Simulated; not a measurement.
# IrAs, r2SCAN: a self-consistent calculation at fixed positions

Program: an electronic-structure code (development build), plane waves with its own PAW datasets. The cell is a known structure type with other elements put in, then strained and with its atoms displaced. It was generated, and needn't be a real material.

## Input

Lengths are in Å, energies in eV and positions fractional. Keys for the starting density, mixing and convergence are left out.

```yaml
crystal:
  lattice:
    - [0.036, 2.585787, 2.685536]
    - [2.547267, 0.007384, 2.714152]
    - [2.540149, 2.607284, 0.014502]
  atoms:
    - { symbol: Ir, position: [0.002264, 0.019258, 0.960136] }
    - { symbol: As, position: [0.517074, 0.546815, 0.494559] }
kpoints:
  mp_grid: { grid: [6, 6, 6], shift: [0.0, 0.5, 0.0] }
magnetization:
  spin_polarized: false
scf:
  occupations: { method: fermi_dirac }
  lower_state_search: "off"
hamiltonian:
  pseudopotentials: { kind: paw }
  xc: r2scan
basis:
  ecutwfc: 500
```

## Result

- Free energy: -16812.8009 eV per cell, -8406.4005 eV per atom (its zero depends on the PAW datasets)
- Energy extrapolated to zero smearing: -16812.7862 eV per cell
- Valence electrons: 32
- k-points at the start of the run: 108
- Spin: not polarised

Electrons near each atom are the smooth valence density's integral over a sphere (radii in Å: Ir 1.40, As 1.40). The spheres may overlap, only waves up to 11 Å⁻¹ are summed, and the values aren't ionic charges.

| Atom | Electrons |
|---|---|
| Ir 1 | 16.05 |
| As 2 | 14.33 |

Long-wave Fourier components of the smooth valence density, as its integral over the cell times exp(-iG·r), in electrons:

| h k l | d, Å | Re | Im |
|---|---|---|---|
| 1 1 1 | 3.026 | 0.60 | 4.88 |
| 0 1 0 | 3.013 | 0.37 | 1.74 |
| 0 0 1 | 3.004 | -0.32 | 2.19 |
| 1 0 0 | 2.970 | 0.02 | 0.94 |
| 1 1 0 | 2.692 | 17.3 | -4.80 |
| 1 0 1 | 2.593 | 17.2 | 1.36 |
| 0 1 1 | 2.525 | 16.6 | -1.16 |
| 0 1 -1 | 1.873 | 11.0 | -3.99 |
| 2 1 1 | 1.862 | 10.8 | -2.51 |
| 1 2 1 | 1.857 | 10.1 | -4.06 |
| 1 0 -1 | 1.827 | 11.0 | -2.17 |
| 1 1 2 | 1.819 | 10.5 | -0.39 |
| 1 -1 0 | 1.799 | 10.9 | 1.67 |
| 1 2 0 | 1.616 | -0.91 | 2.67 |

This state isn't known to be the ground state.
